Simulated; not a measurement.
# Fe2Pb, PBE: a self-consistent calculation at fixed positions

Program: an electronic-structure code (development build), plane waves with its own PAW datasets. The cell is a known structure type with other elements put in, then strained and with its atoms displaced. It was generated, and needn't be a real material.

## Input

Lengths are in Å, energies in eV and positions fractional. Keys for the starting density, mixing and convergence are left out.

```yaml
crystal:
  lattice:
    - [0.02123, 4.137678, 0.005908]
    - [4.145845, 0.02123, -0.056342]
    - [2.152047, 2.07227, -4.968848]
  atoms:
    - { symbol: Fe, position: [0.735737, 0.321084, 0.494495] }
    - { symbol: Fe, position: [0.297361, 0.670047, 0.513974] }
    - { symbol: Pb, position: [0.09087, 0.987996, 0.953885] }
kpoints:
  mp_grid: { grid: [5, 5, 4], shift: [0.5, 0.5, 0.5] }
magnetization:
  spin_polarized: false
scf:
  occupations: { method: fermi_dirac, width: 0.0615 }
  lower_state_search: "off"
hamiltonian:
  pseudopotentials: { kind: paw }
  xc: pbe
basis:
  ecutwfc: 420
```

## Result

- Free energy: -20861.7801 eV per cell, -6953.9267 eV per atom (its zero depends on the PAW datasets)
- Energy extrapolated to zero smearing: -20861.7041 eV per cell
- Valence electrons: 46
- k-points at the start of the run: 50
- Spin: not polarised

Electrons near each atom are the smooth valence density's integral over a sphere (radii in Å: Fe 1.40, Pb 1.40). The spheres may overlap, only waves up to 11 Å⁻¹ are summed, and the values aren't ionic charges.

| Atom | Electrons |
|---|---|
| Fe 1 | 15.17 |
| Fe 2 | 15.17 |
| Pb 3 | 11.89 |

Long-wave Fourier components of the smooth valence density, as its integral over the cell times exp(-iG·r), in electrons:

| h k l | d, Å | Re | Im |
|---|---|---|---|
| 0 0 1 | 4.942 | -17.5 | 3.85 |
| 0 1 1 | 3.860 | 19.1 | 3.32 |
| 1 0 0 | 3.821 | 2.73 | -4.45 |
| 1 0 1 | 3.812 | 15.3 | -3.39 |
| 0 1 0 | 3.785 | -2.69 | 0.35 |
| 1 1 1 | 2.943 | -14.6 | 0.73 |
| 1 -1 0 | 2.913 | -11.5 | -2.08 |
| 0 1 2 | 2.614 | -2.28 | 4.04 |
| 1 0 -1 | 2.581 | 6.86 | -4.91 |
| 1 0 2 | 2.574 | -0.19 | 1.09 |
| 1 1 2 | 2.548 | 26.2 | -2.14 |
| 0 1 -1 | 2.545 | 16.5 | -0.70 |
| 1 -1 -1 | 2.534 | 20.3 | -6.66 |
| 1 1 0 | 2.510 | 24.7 | -4.28 |

This state isn't known to be the ground state.
